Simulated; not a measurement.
# NbEr6Li2, PBEsol: a self-consistent calculation at fixed positions

Program: an electronic-structure code (development build), plane waves with its own PAW datasets. The cell is disordered. It was generated, and needn't be a real material.

## Input

Lengths are in Å, energies in eV and positions fractional. Keys for the starting density, mixing and convergence are left out.

```yaml
crystal:
  lattice:
    - [6.284593, -0.053152, 1.18224]
    - [0.559669, 5.490967, 0.35252]
    - [0.28252, -0.15631, 5.487123]
  atoms:
    - { symbol: Nb, position: [0.960862, 0.618492, 0.266743] }
    - { symbol: Er, position: [0.168524, 0.328875, 0.677581] }
    - { symbol: Er, position: [0.342094, 0.299231, 0.131277] }
    - { symbol: Er, position: [0.912126, 0.123411, 0.175932] }
    - { symbol: Er, position: [0.507543, 0.639372, 0.424312] }
    - { symbol: Er, position: [0.726726, 0.566122, 0.857819] }
    - { symbol: Er, position: [0.663283, 0.079989, 0.701284] }
    - { symbol: Li, position: [0.071068, 0.795197, 0.825862] }
    - { symbol: Li, position: [0.335554, 0.826881, 0.036343] }
kpoints:
  mp_grid: { grid: [3, 3, 4], shift: [0.0, 0.0, 0.0] }
magnetization:
  spin_polarized: false
scf:
  occupations: { method: fermi_dirac }
  lower_state_search: "off"
hamiltonian:
  pseudopotentials: { kind: paw }
  xc: pbesol
basis:
  ecutwfc: 420
```

## Result

- Free energy: -76731.8546 eV per cell, -8525.7616 eV per atom (its zero depends on the PAW datasets)
- Energy extrapolated to zero smearing: -76730.5104 eV per cell
- Valence electrons: 151
- k-points at the start of the run: 19
- Spin: not polarised

Electrons near each atom are the smooth valence density's integral over a sphere (radii in Å: Nb 1.40, Er 1.40, Li 1.40). The spheres may overlap, only waves up to 11 Å⁻¹ are summed, and the values aren't ionic charges.

| Atom | Electrons |
|---|---|
| Nb 1 | 11.47 |
| Er 2 | 20.28 |
| Er 3 | 20.40 |
| Er 4 | 20.32 |
| Er 5 | 20.26 |
| Er 6 | 20.39 |
| Er 7 | 20.25 |
| Li 8 | 3.15 |
| Li 9 | 3.12 |

Long-wave Fourier components of the smooth valence density, as its integral over the cell times exp(-iG·r), in electrons:

| h k l | d, Å | Re | Im |
|---|---|---|---|
| 1 0 0 | 6.187 | -5.26 | 13.2 |
| 0 1 0 | 5.500 | -20.2 | -23.3 |
| 0 0 1 | 5.341 | 4.91 | 1.53 |
| 1 0 1 | 4.608 | -1.62 | -4.53 |
| 1 1 0 | 4.322 | -11.8 | 0.30 |
| 1 -1 0 | 3.927 | 27.8 | 23.4 |
| 0 1 1 | 3.865 | 6.60 | -12.7 |
| 0 1 -1 | 3.800 | -0.88 | -11.5 |
| 1 1 1 | 3.692 | -2.28 | -19.3 |
| 1 0 -1 | 3.645 | 23.9 | 10.8 |
| 1 -1 1 | 3.391 | 8.68 | -36.7 |
| 1 1 -1 | 3.104 | -0.50 | 22.4 |
| 2 0 0 | 3.093 | -6.84 | -1.20 |
| 2 0 1 | 2.996 | 34.0 | -13.4 |

This state isn't known to be the ground state.
